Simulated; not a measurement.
# B2LiRu, PBE: a self-consistent calculation at fixed positions

Program: an electronic-structure code (development build), plane waves with its own PAW datasets. The cell is a known structure type with other elements put in, then strained and with its atoms displaced. It was generated, and needn't be a real material.

## Input

Lengths are in Å, energies in eV and positions fractional. Keys for the starting density, mixing and convergence are left out.

```yaml
crystal:
  lattice:
    - [-0.005089, 2.596385, 2.599442]
    - [2.582848, 0.000174, 2.594178]
    - [2.595179, 2.603453, -0.012157]
  atoms:
    - { symbol: B, position: [0.262627, 0.243881, 0.264339] }
    - { symbol: B, position: [0.802673, 0.74802, 0.760001] }
    - { symbol: Li, position: [0.469307, 0.517282, 0.456936] }
    - { symbol: Ru, position: [0.038377, 0.009328, 0.027526] }
kpoints:
  mp_grid: { grid: [6, 6, 6], shift: [0.5, 0.0, 0.0] }
magnetization:
  spin_polarized: false
scf:
  occupations: { method: fermi_dirac }
  lower_state_search: "off"
hamiltonian:
  pseudopotentials: { kind: paw }
  xc: pbe
basis:
  ecutwfc: 420
```

## Result

- Free energy: -6393.6552 eV per cell, -1598.4138 eV per atom (its zero depends on the PAW datasets)
- Energy extrapolated to zero smearing: -6393.6275 eV per cell
- Valence electrons: 25
- k-points at the start of the run: 108
- Spin: not polarised

Electrons near each atom are the smooth valence density's integral over a sphere (radii in Å: B 1.15, Li 1.40, Ru 1.40). The spheres may overlap, only waves up to 11 Å⁻¹ are summed, and the values aren't ionic charges.

| Atom | Electrons |
|---|---|
| B 1 | 2.83 |
| B 2 | 2.81 |
| Li 3 | 4.35 |
| Ru 4 | 15.77 |

Long-wave Fourier components of the smooth valence density, as its integral over the cell times exp(-iG·r), in electrons:

| h k l | d, Å | Re | Im |
|---|---|---|---|
| 0 0 1 | 3.012 | 7.66 | -2.23 |
| 1 0 0 | 3.001 | 7.83 | -2.79 |
| 1 1 1 | 2.993 | 6.45 | -5.07 |
| 0 1 0 | 2.993 | 7.75 | -0.36 |
| 1 1 0 | 2.603 | 7.79 | -1.98 |
| 1 0 1 | 2.600 | 7.28 | -2.01 |
| 0 1 1 | 2.591 | 7.84 | -1.56 |
| 1 0 -1 | 1.843 | 6.93 | -0.53 |
| 0 1 -1 | 1.842 | 6.77 | 0.11 |
| 1 1 2 | 1.838 | 5.57 | -2.28 |
| 2 1 1 | 1.837 | 5.40 | -2.72 |
| 1 -1 0 | 1.833 | 6.71 | -0.62 |
| 1 2 1 | 1.830 | 6.08 | -2.22 |
| 1 1 -1 | 1.573 | 2.24 | -0.27 |

This state isn't known to be the ground state.
